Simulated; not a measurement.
# Gd2Sb2, PBE: a self-consistent calculation at fixed positions

Program: an electronic-structure code (development build), plane waves with its own PAW datasets. The cell is disordered. It was generated, and needn't be a real material.

## Input

Lengths are in Å, energies in eV and positions fractional. Keys for the starting density, mixing and convergence are left out.

```yaml
crystal:
  lattice:
    - [5.634242, -0.460676, 0.936071]
    - [0.058317, 4.893115, 1.404914]
    - [0.092383, 0.529705, 4.885762]
  atoms:
    - { symbol: Gd, position: [0.550063, 0.645532, 0.788961] }
    - { symbol: Gd, position: [0.943154, 0.051201, 0.994562] }
    - { symbol: Sb, position: [0.107594, 0.442586, 0.316338] }
    - { symbol: Sb, position: [0.613416, 0.27935, 0.422058] }
kpoints:
  mp_grid: { grid: [3, 4, 4], shift: [0.5, 0.5, 0.5] }
magnetization:
  spin_polarized: false
scf:
  occupations: { method: fermi_dirac }
  lower_state_search: "off"
hamiltonian:
  pseudopotentials: { kind: paw }
  xc: pbe
basis:
  ecutwfc: 420
```

## Result

- Free energy: -31621.5614 eV per cell, -7905.3904 eV per atom (its zero depends on the PAW datasets)
- Energy extrapolated to zero smearing: -31620.6901 eV per cell
- Valence electrons: 66
- k-points at the start of the run: 24
- Spin: not polarised

Electrons near each atom are the smooth valence density's integral over a sphere (radii in Å: Gd 1.40, Sb 1.40). The spheres may overlap, only waves up to 11 Å⁻¹ are summed, and the values aren't ionic charges.

| Atom | Electrons |
|---|---|
| Gd 1 | 15.90 |
| Gd 2 | 15.86 |
| Sb 3 | 13.22 |
| Sb 4 | 13.28 |

Long-wave Fourier components of the smooth valence density, as the integral over the cell of the density times exp(-iG·r), in electrons:

| h k l | d, Å | Re | Im |
|---|---|---|---|
| 1 0 0 | 5.619 | 0.08 | 10.2 |
| 0 1 0 | 4.692 | -8.51 | -9.19 |
| 0 0 1 | 4.463 | 2.08 | -2.35 |
| 0 1 1 | 4.131 | -2.16 | 12.6 |
| 1 0 1 | 3.882 | 5.84 | -13.2 |
| 1 -1 0 | 3.781 | 9.22 | 14.8 |
| 1 1 1 | 3.494 | 26.3 | 0.20 |
| 1 1 0 | 3.445 | 14.0 | -1.30 |
| 1 0 -1 | 3.204 | 17.1 | 14.9 |
| 1 -1 -1 | 3.184 | 19.6 | -3.40 |
| 2 0 0 | 2.810 | 18.8 | -16.1 |
| 0 1 -1 | 2.746 | 25.9 | 4.85 |
| 1 -1 1 | 2.657 | 12.0 | 23.9 |
| 2 0 1 | 2.619 | 1.65 | 20.4 |

This state isn't known to be the ground state. Spin polarisation was switched off, and a magnetic state may lie much lower.
